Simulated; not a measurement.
# Sn2Li2Mg2Pd2, a composed functional: a self-consistent calculation at fixed positions

Program: an electronic-structure code (development build), plane waves with its own PAW datasets. The cell is strained, with displaced atoms. It was generated, and needn't be a real material.

## Input

Lengths are in Å, energies in eV and positions fractional. Keys for the starting density, mixing and convergence are left out.

```yaml
crystal:
  lattice:
    - [-3.220024, -0.004427, 3.213515]
    - [3.219376, -0.005905, 3.212867]
    - [-0.001478, 6.416135, -0.010332]
  atoms:
    - { symbol: Sn, position: [0.02199, 0.970565, 0.004338] }
    - { symbol: Sn, position: [0.480439, 0.512439, 0.500346] }
    - { symbol: Li, position: [0.028824, 0.487223, 0.76214] }
    - { symbol: Li, position: [0.521365, 0.015297, 0.23372] }
    - { symbol: Mg, position: [0.030207, 0.000102, 0.506395] }
    - { symbol: Mg, position: [0.525805, 0.539216, 0.000135] }
    - { symbol: Pd, position: [0.000183, 0.496558, 0.237527] }
    - { symbol: Pd, position: [0.50002, 0.993149, 0.738876] }
kpoints:
  mp_grid: { grid: [3, 3, 2], shift: [0, 0, 0] }
magnetization:
  spin_polarized: false
scf:
  occupations: { method: fermi_dirac }
hamiltonian:
  pseudopotentials: { kind: paw }
  xc: { preset: r2scan0, exx: 0.316 }
basis:
  ecutwfc: 500
```

## Result

The hybrid ran on the mesh above. Its free energy and density were then corrected to a 4×4×3 mesh, by adding the change that an r2SCAN run showed between the two meshes.

- Free energy: -30313.2179 eV per cell, -3789.1522 eV per atom (its zero depends on the PAW datasets)
- Valence electrons: 90
- k-points at the start of the run: 10
- Spin: not polarised

Electrons near each atom are the smooth valence density's integral over a sphere (radii in Å: Sn 1.40, Li 1.40, Mg 1.40, Pd 1.40). The spheres may overlap, only waves up to 11 Å⁻¹ are summed, and the values aren't ionic charges.

| Atom | Electrons |
|---|---|
| Sn 1 | 12.40 |
| Sn 2 | 12.35 |
| Li 3 | 2.90 |
| Li 4 | 2.88 |
| Mg 5 | 9.00 |
| Mg 6 | 9.05 |
| Pd 7 | 17.50 |
| Pd 8 | 17.51 |

Long-wave Fourier components of the smooth valence density, as the integral over the cell of the density times exp(-iG·r), in electrons:

| h k l | d, Å | Re | Im |
|---|---|---|---|
| 0 0 1 | 6.416 | 0.62 | 0.06 |
| 1 0 0 | 4.549 | -0.07 | -3.15 |
| 0 1 0 | 4.548 | 0.11 | 4.76 |
| 0 1 -1 | 3.715 | 2.69 | -20.1 |
| 1 0 -1 | 3.715 | 5.10 | 25.5 |
| 1 0 1 | 3.708 | 6.47 | -20.2 |
| 0 1 1 | 3.706 | 0.94 | 25.7 |
| 1 -1 0 | 3.220 | 2.63 | -0.39 |
| 1 1 0 | 3.213 | 2.63 | -3.66 |
| 0 0 2 | 3.208 | 3.63 | -4.87 |
| 1 -1 1 | 2.878 | -1.22 | -1.98 |
| 1 -1 -1 | 2.877 | 0.11 | -2.27 |
| 1 1 -1 | 2.877 | -1.44 | -1.40 |
| 1 1 1 | 2.869 | -0.29 | -1.33 |

This state isn't known to be the ground state.
